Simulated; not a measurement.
# Os2As4, PBE: a self-consistent calculation at fixed positions

Program: an electronic-structure code (development build), plane waves with its own PAW datasets. The cell matches entry 4340966 of the Crystallography Open Database, at 1.041 times its volume per atom.

## Input

Lengths are in Å, energies in eV and positions fractional. Keys for the starting density, mixing and convergence are left out.

```yaml
crystal:
  lattice:
    - [5.479035, 0.0, 0.0]
    - [0.0, 6.258135, 0.0]
    - [0.0, 0.0, 3.034606]
  atoms:
    - { symbol: Os, position: [0.0, 0.0, 0.0] }
    - { symbol: Os, position: [0.5, 0.5, 0.5] }
    - { symbol: As, position: [0.17067, 0.36607, 0.0] }
    - { symbol: As, position: [0.82933, 0.63393, 0.0] }
    - { symbol: As, position: [0.67067, 0.13393, 0.5] }
    - { symbol: As, position: [0.32933, 0.86607, 0.5] }
kpoints:
  mp_grid: { grid: [4, 3, 6], shift: [0.0, 0.5, 0.0] }
magnetization:
  spin_polarized: false
scf:
  occupations: { method: fermi_dirac }
  lower_state_search: "off"
hamiltonian:
  pseudopotentials: { kind: paw }
  xc: pbe
basis:
  ecutwfc: 420
```

## Result

- Free energy: -42194.8673 eV per cell, -7032.4779 eV per atom (its zero depends on the PAW datasets)
- Energy extrapolated to zero smearing: -42194.8643 eV per cell
- Valence electrons: 92
- k-points at the start of the run: 24
- Spin: not polarised

Electrons near each atom are the smooth valence density's integral over a sphere (radii in Å: Os 1.40, As 1.40). The spheres may overlap, only waves up to 11 Å⁻¹ are summed, and the values aren't ionic charges.

| Atom | Electrons |
|---|---|
| Os 1 | 15.07 |
| Os 2 | 15.07 |
| As 3 | 14.32 |
| As 4 | 14.32 |
| As 5 | 14.32 |
| As 6 | 14.32 |

Long-wave Fourier components of the smooth valence density, as its integral over the cell times exp(-iG·r), in electrons:

| h k l | d, Å | Re | Im |
|---|---|---|---|
| 1 1 0 | 4.122 | 8.31 | 0.00 |
| 1 -1 0 | 4.122 | 8.31 | 0.00 |
| 0 2 0 | 3.129 | 14.2 | 0.00 |
| 2 0 0 | 2.740 | -4.09 | 0.00 |
| 0 1 1 | 2.731 | -8.60 | 0.00 |
| 0 1 -1 | 2.731 | -8.60 | 0.00 |
| 1 2 0 | 2.717 | 32.5 | 0.00 |
| 1 -2 0 | 2.717 | -32.5 | 0.00 |
| 1 0 1 | 2.655 | 33.6 | 0.00 |
| 1 0 -1 | 2.655 | 33.6 | 0.00 |
| 2 1 0 | 2.510 | -22.0 | 0.00 |
| 2 -1 0 | 2.510 | 22.0 | 0.00 |
| 1 1 1 | 2.444 | -22.5 | 0.00 |
| 1 1 -1 | 2.444 | -22.5 | 0.00 |

This state isn't known to be the ground state.
